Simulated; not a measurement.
# As2Li2Fe2, a composed functional +U: a self-consistent calculation at fixed positions

Program: an electronic-structure code (development build), plane waves with its own PAW datasets. The cell is a known structure type with other elements put in, at an estimated volume. It was generated, and needn't be a real material.

## Input

Lengths are in Å, energies in eV and positions fractional. Keys for the starting density, mixing and convergence are left out.

```yaml
crystal:
  lattice:
    - [3.845011, 0.0, 0.0]
    - [0.0, 3.845011, 0.0]
    - [0.0, 0.0, 6.378267]
  atoms:
    - { symbol: As, position: [0.0, 0.5, 0.7783] }
    - { symbol: As, position: [0.5, 0.0, 0.2217] }
    - { symbol: Li, position: [0.0, 0.5, 0.353] }
    - { symbol: Li, position: [0.5, 0.0, 0.647] }
    - { symbol: Fe, position: [0.0, 0.0, 0.0] }
    - { symbol: Fe, position: [0.5, 0.5, 0.0] }
kpoints:
  mp_grid: { grid: [5, 5, 3], shift: [0.0, 0.0, 0.5] }
magnetization:
  spin_polarized: false
scf:
  occupations: { method: fermi_dirac }
  lower_state_search: "off"
hamiltonian:
  pseudopotentials: { kind: paw }
  xc: { exchange: rpw86, correlation: lyp }
  hubbard:
    projectors: all-electron-ortho-atomic
    sites: [{ species: As, l: p, u_eff: 4.54 }]
basis:
  ecutwfc: 420
```

## Result

- Free energy: -19198.2248 eV per cell, -3199.7041 eV per atom (its zero depends on the PAW datasets)
- Energy extrapolated to zero smearing: -19198.1503 eV per cell
- Valence electrons: 68
- k-points at the start of the run: 12
- Spin: not polarised

Electrons near each atom are the smooth valence density's integral over a sphere (radii in Å: As 1.40, Li 1.40, Fe 1.40). The spheres may overlap, only waves up to 11 Å⁻¹ are summed, and the values aren't ionic charges.

| Atom | Electrons |
|---|---|
| As 1 | 14.46 |
| As 2 | 14.46 |
| Li 3 | 2.62 |
| Li 4 | 2.62 |
| Fe 5 | 15.92 |
| Fe 6 | 15.92 |

Eigenvalues of the Hubbard occupation matrices (for one spin):

- As 1 4p: 0.68 0.68 0.74
- As 2 4p: 0.68 0.68 0.74

Long-wave Fourier components of the smooth valence density, as its integral over the cell times exp(-iG·r), in electrons:

| h k l | d, Å | Re | Im |
|---|---|---|---|
| 0 0 1 | 6.378 | 31.2 | 0.00 |
| 0 1 1 | 3.293 | 0.00 | -18.1 |
| 0 1 -1 | 3.293 | 0.00 | 18.1 |
| 1 0 1 | 3.293 | 0.00 | 18.1 |
| 1 0 -1 | 3.293 | 0.00 | -18.1 |
| 0 0 2 | 3.189 | 2.86 | 0.00 |
| 1 1 0 | 2.719 | -0.86 | 0.00 |
| 1 -1 0 | 2.719 | -0.86 | 0.00 |
| 1 1 1 | 2.501 | 19.3 | 0.00 |
| 1 1 -1 | 2.501 | 19.3 | 0.00 |
| 1 -1 1 | 2.501 | 19.3 | 0.00 |
| 1 -1 -1 | 2.501 | 19.3 | 0.00 |
| 0 1 2 | 2.455 | 0.00 | -9.16 |
| 0 1 -2 | 2.455 | 0.00 | 9.16 |

This state isn't known to be the ground state.
